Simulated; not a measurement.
# Bi2O4BrSm, a composed functional: a self-consistent calculation at fixed positions

Program: an electronic-structure code (development build), plane waves with its own PAW datasets. The cell is a known structure type with other elements put in, then strained and with its atoms displaced. It was generated, and needn't be a real material.

## Input

Lengths are in Å, energies in eV and positions fractional. Keys for the starting density, mixing and convergence are left out.

```yaml
crystal:
  lattice:
    - [3.905735, 0.036779, -0.014364]
    - [0.036779, 3.904604, 0.045822]
    - [-0.034999, 0.111649, 9.157009]
  atoms:
    - { symbol: Bi, position: [0.489519, 0.509685, 0.737689] }
    - { symbol: Bi, position: [0.50664, 0.497016, 0.260516] }
    - { symbol: O, position: [0.489946, 0.986577, 0.860182] }
    - { symbol: O, position: [0.003033, 0.511208, 0.847331] }
    - { symbol: O, position: [0.506336, 0.016725, 0.143288] }
    - { symbol: O, position: [0.009374, 0.494821, 0.138245] }
    - { symbol: Br, position: [0.001014, 0.002795, 0.501628] }
    - { symbol: Sm, position: [0.003198, 0.028276, 0.001708] }
kpoints:
  mp_grid: { grid: [5, 5, 2], shift: [0.5, 0.5, 0.0] }
magnetization:
  spin_polarized: false
scf:
  occupations: { method: fermi_dirac }
  lower_state_search: standard
hamiltonian:
  pseudopotentials: { kind: paw }
  xc: { exchange: r2scan, correlation: pbe }
basis:
  ecutwfc: 500
```

## Result

- Free energy: -38143.7272 eV per cell, -4767.9659 eV per atom (its zero depends on the PAW datasets)
- Energy extrapolated to zero smearing: -38143.5948 eV per cell
- Valence electrons: 77
- k-points at the start of the run: 26
- Spin: not polarised

Electrons near each atom are the smooth valence density's integral over a sphere (radii in Å: Bi 1.40, O 0.95, Br 1.40, Sm 1.40). The spheres may overlap, only waves up to 11 Å⁻¹ are summed, and the values aren't ionic charges.

| Atom | Electrons |
|---|---|
| Bi 1 | 12.71 |
| Bi 2 | 12.67 |
| O 3 | 5.76 |
| O 4 | 5.78 |
| O 5 | 5.77 |
| O 6 | 5.77 |
| Br 7 | 6.11 |
| Sm 8 | 13.82 |

Long-wave Fourier components of the smooth valence density, as its integral over the cell times exp(-iG·r), in electrons:

| h k l | d, Å | Re | Im |
|---|---|---|---|
| 0 0 1 | 9.155 | 20.8 | 0.17 |
| 0 0 2 | 4.577 | -9.75 | -0.79 |
| 1 0 0 | 3.905 | -4.52 | -0.99 |
| 0 1 0 | 3.903 | -4.74 | -1.47 |
| 0 1 1 | 3.622 | 5.91 | -2.11 |
| 1 0 -1 | 3.602 | 6.32 | -0.80 |
| 1 0 1 | 3.582 | 8.77 | -0.18 |
| 0 1 -1 | 3.560 | 9.61 | -1.30 |
| 0 0 3 | 3.052 | -7.29 | -1.02 |
| 0 1 2 | 3.006 | 26.2 | -1.73 |
| 1 0 -2 | 2.982 | 26.3 | 0.36 |
| 1 0 2 | 2.959 | 26.4 | -0.23 |
| 0 1 -2 | 2.935 | 28.0 | -2.11 |
| 1 1 0 | 2.787 | 7.51 | -1.29 |

This state isn't known to be the ground state.
